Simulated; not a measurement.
# Na4O8Ga4, r2SCAN: a self-consistent calculation at fixed positions

Program: an electronic-structure code (development build), plane waves with its own PAW datasets. The cell is a slab in vacuum. It was generated, and needn't be a real material.

## Input

Lengths are in Å, energies in eV and positions fractional. Keys for the starting density, mixing and convergence are left out.

```yaml
crystal:
  lattice:
    - [7.301245, 0.0, 0.0]
    - [0.107955, 5.266066, 0.0]
    - [0.0, 0.0, 21.07242335]
  atoms:
    - { symbol: Na, position: [0.846142, 0.035953, 0.58761333] }
    - { symbol: Na, position: [0.164799, 0.505074, 0.55029493] }
    - { symbol: Na, position: [0.379721, 0.524762, 0.4218071] }
    - { symbol: Na, position: [0.622618, 0.026449, 0.4487225] }
    - { symbol: O, position: [0.143131, 0.069186, 0.5378023] }
    - { symbol: O, position: [0.816142, 0.591906, 0.59369627] }
    - { symbol: O, position: [0.706193, 0.612741, 0.48305506] }
    - { symbol: O, position: [0.331224, 0.082971, 0.40337079] }
    - { symbol: O, position: [0.934144, 0.177141, 0.43654339] }
    - { symbol: O, position: [0.084296, 0.654321, 0.46401582] }
    - { symbol: O, position: [0.438383, 0.677133, 0.57907356] }
    - { symbol: O, position: [0.571298, 0.132905, 0.55707026] }
    - { symbol: Ga, position: [0.150285, 0.020645, 0.45825807] }
    - { symbol: Ga, position: [0.861348, 0.499701, 0.42905622] }
    - { symbol: Ga, position: [0.646163, 0.520012, 0.56089087] }
    - { symbol: Ga, position: [0.398045, 0.042223, 0.59662921] }
kpoints:
  mp_grid: { grid: [3, 4, 1], shift: [0.5, 0.5, 0.0] }
magnetization:
  spin_polarized: false
scf:
  occupations: { method: fermi_dirac }
  lower_state_search: "off"
hamiltonian:
  pseudopotentials: { kind: paw }
  xc: r2scan
efield:
  axis: 3
  dipole_correction: true
basis:
  ecutwfc: 500
```

## Result

- Free energy: -25662.8153 eV per cell, -1603.9260 eV per atom (its zero depends on the PAW datasets)
- Energy extrapolated to zero smearing: -25662.7766 eV per cell
- Valence electrons: 136
- k-points at the start of the run: 6
- Spin: not polarised

Electrons near each atom are the smooth valence density's integral over a sphere (radii in Å: Na 1.40, O 0.95, Ga 1.40). The spheres may overlap, only waves up to 11 Å⁻¹ are summed, and the values aren't ionic charges.

| Atom | Electrons |
|---|---|
| Na 1 | 8.36 |
| Na 2 | 8.51 |
| Na 3 | 8.23 |
| Na 4 | 8.35 |
| O 5 | 5.72 |
| O 6 | 5.96 |
| O 7 | 5.85 |
| O 8 | 5.63 |
| O 9 | 5.76 |
| O 10 | 5.66 |
| O 11 | 5.74 |
| O 12 | 5.86 |
| Ga 13 | 13.66 |
| Ga 14 | 13.17 |
| Ga 15 | 14.90 |
| Ga 16 | 13.00 |

Long-wave Fourier components of the smooth valence density, as its integral over the cell times exp(-iG·r), in electrons:

| h k l | d, Å | Re | Im |
|---|---|---|---|
| 0 0 1 | 21.072 | -123 | 5.61 |
| 0 0 2 | 10.536 | 87.2 | -8.24 |
| 1 0 0 | 7.300 | -3.71 | 2.45 |
| 0 0 3 | 7.024 | -40.1 | 6.30 |
| 1 0 1 | 6.898 | -2.43 | -10.6 |
| 1 0 -1 | 6.898 | 6.25 | 5.93 |
| 1 0 2 | 6.000 | 9.60 | 16.4 |
| 1 0 -2 | 6.000 | -4.19 | -12.8 |
| 0 0 4 | 5.268 | -5.89 | -0.25 |
| 0 1 0 | 5.266 | 0.98 | -2.40 |
| 0 1 1 | 5.109 | -2.84 | 4.16 |
| 0 1 -1 | 5.109 | 2.60 | -0.55 |
| 1 0 3 | 5.061 | -14.7 | -18.5 |
| 1 0 -3 | 5.061 | -1.50 | 17.2 |

This state isn't known to be the ground state.
